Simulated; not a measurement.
# Zr8P16, PBE: a self-consistent calculation at fixed positions

Program: an electronic-structure code (development build), plane waves with its own PAW datasets. The cell is disordered. It was generated, and needn't be a real material.

## Input

Lengths are in Å, energies in eV and positions fractional. Keys for the starting density, mixing and convergence are left out.

```yaml
crystal:
  lattice:
    - [6.82137, 1.308709, -0.792832]
    - [-0.976895, 6.967735, -0.021356]
    - [0.012837, 1.652329, 8.299198]
  atoms:
    - { symbol: Zr, position: [0.391503, 0.701401, 0.517719] }
    - { symbol: Zr, position: [0.971832, 0.326458, 0.010835] }
    - { symbol: Zr, position: [0.676161, 0.036184, 0.942873] }
    - { symbol: Zr, position: [0.977702, 0.945112, 0.256615] }
    - { symbol: Zr, position: [0.233792, 0.200683, 0.751197] }
    - { symbol: Zr, position: [0.154094, 0.708161, 0.037846] }
    - { symbol: Zr, position: [0.414307, 0.335072, 0.062553] }
    - { symbol: Zr, position: [0.803138, 0.312142, 0.640236] }
    - { symbol: P, position: [0.215699, 0.48471, 0.332353] }
    - { symbol: P, position: [0.198221, 0.573059, 0.770556] }
    - { symbol: P, position: [0.356758, 0.915107, 0.217986] }
    - { symbol: P, position: [0.894886, 0.665153, 0.497421] }
    - { symbol: P, position: [0.855792, 0.57174, 0.197663] }
    - { symbol: P, position: [0.878299, 0.622344, 0.767562] }
    - { symbol: P, position: [0.74017, 0.257768, 0.256567] }
    - { symbol: P, position: [0.769911, 0.023319, 0.48101] }
    - { symbol: P, position: [0.255498, 0.166908, 0.328373] }
    - { symbol: P, position: [0.37048, 0.831502, 0.802446] }
    - { symbol: P, position: [0.477499, 0.118849, 0.540666] }
    - { symbol: P, position: [0.651557, 0.766018, 0.301088] }
    - { symbol: P, position: [0.551658, 0.688137, 0.061364] }
    - { symbol: P, position: [0.568521, 0.561953, 0.81897] }
    - { symbol: P, position: [0.648687, 0.857847, 0.693871] }
    - { symbol: P, position: [0.099384, 0.912929, 0.615806] }
kpoints:
  mp_grid: { grid: [3, 3, 2], shift: [0.5, 0.5, 0.0] }
magnetization:
  spin_polarized: false
scf:
  occupations: { method: fermi_dirac }
  lower_state_search: "off"
hamiltonian:
  pseudopotentials: { kind: paw }
  xc: pbe
basis:
  ecutwfc: 420
```

## Result

- Free energy: -45561.2377 eV per cell, -1898.3849 eV per atom (its zero depends on the PAW datasets)
- Energy extrapolated to zero smearing: -45560.9702 eV per cell
- Valence electrons: 176
- k-points at the start of the run: 10
- Spin: not polarised

Electrons near each atom are the smooth valence density's integral over a sphere (radii in Å: Zr 1.40, P 1.39). The spheres may overlap, only waves up to 11 Å⁻¹ are summed, and the values aren't ionic charges.

| Atom | Electrons |
|---|---|
| Zr 1 | 10.21 |
| Zr 2 | 10.17 |
| Zr 3 | 10.04 |
| Zr 4 | 10.29 |
| Zr 5 | 10.10 |
| Zr 6 | 10.26 |
| Zr 7 | 10.19 |
| Zr 8 | 10.06 |
| P 9 | 4.58 |
| P 10 | 5.10 |
| P 11 | 4.90 |
| P 12 | 4.87 |
| P 13 | 4.87 |
| P 14 | 5.26 |
| P 15 | 4.75 |
| P 16 | 5.25 |
| P 17 | 4.98 |
| P 18 | 5.40 |
| P 19 | 4.97 |
| P 20 | 5.18 |
| P 21 | 5.02 |
| P 22 | 5.12 |
| P 23 | 5.56 |
| P 24 | 4.70 |

Long-wave Fourier components of the smooth valence density, as its integral over the cell times exp(-iG·r), in electrons:

| h k l | d, Å | Re | Im |
|---|---|---|---|
| 0 0 1 | 8.278 | 10.5 | 3.92 |
| 1 0 0 | 6.957 | 1.64 | -3.09 |
| 0 1 0 | 6.893 | 2.27 | 2.59 |
| 0 1 1 | 5.891 | -1.41 | -12.6 |
| 1 0 -1 | 5.562 | 2.53 | 3.02 |
| 1 0 1 | 5.117 | 2.04 | -10.1 |
| 1 1 0 | 5.065 | 3.28 | 1.40 |
| 0 1 -1 | 4.853 | -13.6 | -4.40 |
| 1 -1 0 | 4.744 | -8.29 | 9.46 |
| 1 -1 -1 | 4.505 | 1.39 | 11.2 |
| 1 1 1 | 4.487 | 5.19 | 3.01 |
| 1 1 -1 | 4.172 | -13.8 | 16.8 |
| 0 0 2 | 4.139 | 2.37 | -12.0 |
| 0 1 2 | 3.899 | -10.9 | 9.32 |

This state isn't known to be the ground state.
